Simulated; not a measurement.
# Li4P2Cu2, PBE: a self-consistent calculation at fixed positions

Program: an electronic-structure code (development build), plane waves with its own PAW datasets. The cell matches entry 1528022 of the Crystallography Open Database, at 1.013 times its volume per atom.

## Input

Lengths are in Å, energies in eV and positions fractional. Keys for the starting density, mixing and convergence are left out.

```yaml
crystal:
  lattice:
    - [2.031473, 3.518612, 0.0]
    - [-2.031473, 3.518612, 0.0]
    - [0.0, 0.0, 7.758268]
  atoms:
    - { symbol: Li, position: [0.3333, 0.3334, 0.58] }
    - { symbol: Li, position: [0.6667, 0.6666, 0.42] }
    - { symbol: Li, position: [0.3333, 0.3334, 0.88] }
    - { symbol: Li, position: [0.6667, 0.6666, 0.12] }
    - { symbol: P, position: [0.3333, 0.3334, 0.24] }
    - { symbol: P, position: [0.6667, 0.6666, 0.76] }
    - { symbol: Cu, position: [0.0, 0.0, 0.229] }
    - { symbol: Cu, position: [0.0, 0.0, 0.771] }
kpoints:
  mp_grid: { grid: [5, 5, 3], shift: [0.0, 0.0, 0.0] }
magnetization:
  spin_polarized: false
scf:
  occupations: { method: fermi_dirac }
  lower_state_search: "off"
hamiltonian:
  pseudopotentials: { kind: paw }
  xc: pbe
basis:
  ecutwfc: 420
```

## Result

- Free energy: -15584.6810 eV per cell, -1948.0851 eV per atom (its zero depends on the PAW datasets)
- Energy extrapolated to zero smearing: -15584.6654 eV per cell
- Valence electrons: 60
- k-points at the start of the run: 24
- Spin: not polarised

Electrons near each atom are the smooth valence density's integral over a sphere (radii in Å: Li 1.40, P 1.39, Cu 1.40). The spheres may overlap, only waves up to 11 Å⁻¹ are summed, and the values aren't ionic charges.

| Atom | Electrons |
|---|---|
| Li 1 | 2.77 |
| Li 2 | 2.77 |
| Li 3 | 3.08 |
| Li 4 | 3.08 |
| P 5 | 4.69 |
| P 6 | 4.69 |
| Cu 7 | 18.76 |
| Cu 8 | 18.76 |

Long-wave Fourier components of the smooth valence density, as the integral over the cell of the density times exp(-iG·r), in electrons:

| h k l | d, Å | Re | Im |
|---|---|---|---|
| 0 0 1 | 7.758 | 4.55 | 0.00 |
| 0 0 2 | 3.879 | -34.0 | 0.00 |
| 0 1 0 | 3.519 | 24.5 | 0.00 |
| 1 1 0 | 3.519 | 24.6 | 0.00 |
| 1 0 0 | 3.519 | 24.6 | 0.00 |
| 0 1 1 | 3.204 | 4.39 | 0.00 |
| 0 1 -1 | 3.204 | 3.78 | 0.00 |
| 1 1 1 | 3.204 | 3.78 | 0.00 |
| 1 1 -1 | 3.204 | 4.39 | 0.00 |
| 1 0 1 | 3.204 | 4.39 | 0.00 |
| 1 0 -1 | 3.204 | 3.78 | 0.00 |
| 0 1 2 | 2.606 | -25.7 | 0.00 |
| 0 1 -2 | 2.606 | -26.2 | 0.00 |
| 1 1 2 | 2.606 | -26.2 | 0.00 |

This state isn't known to be the ground state.
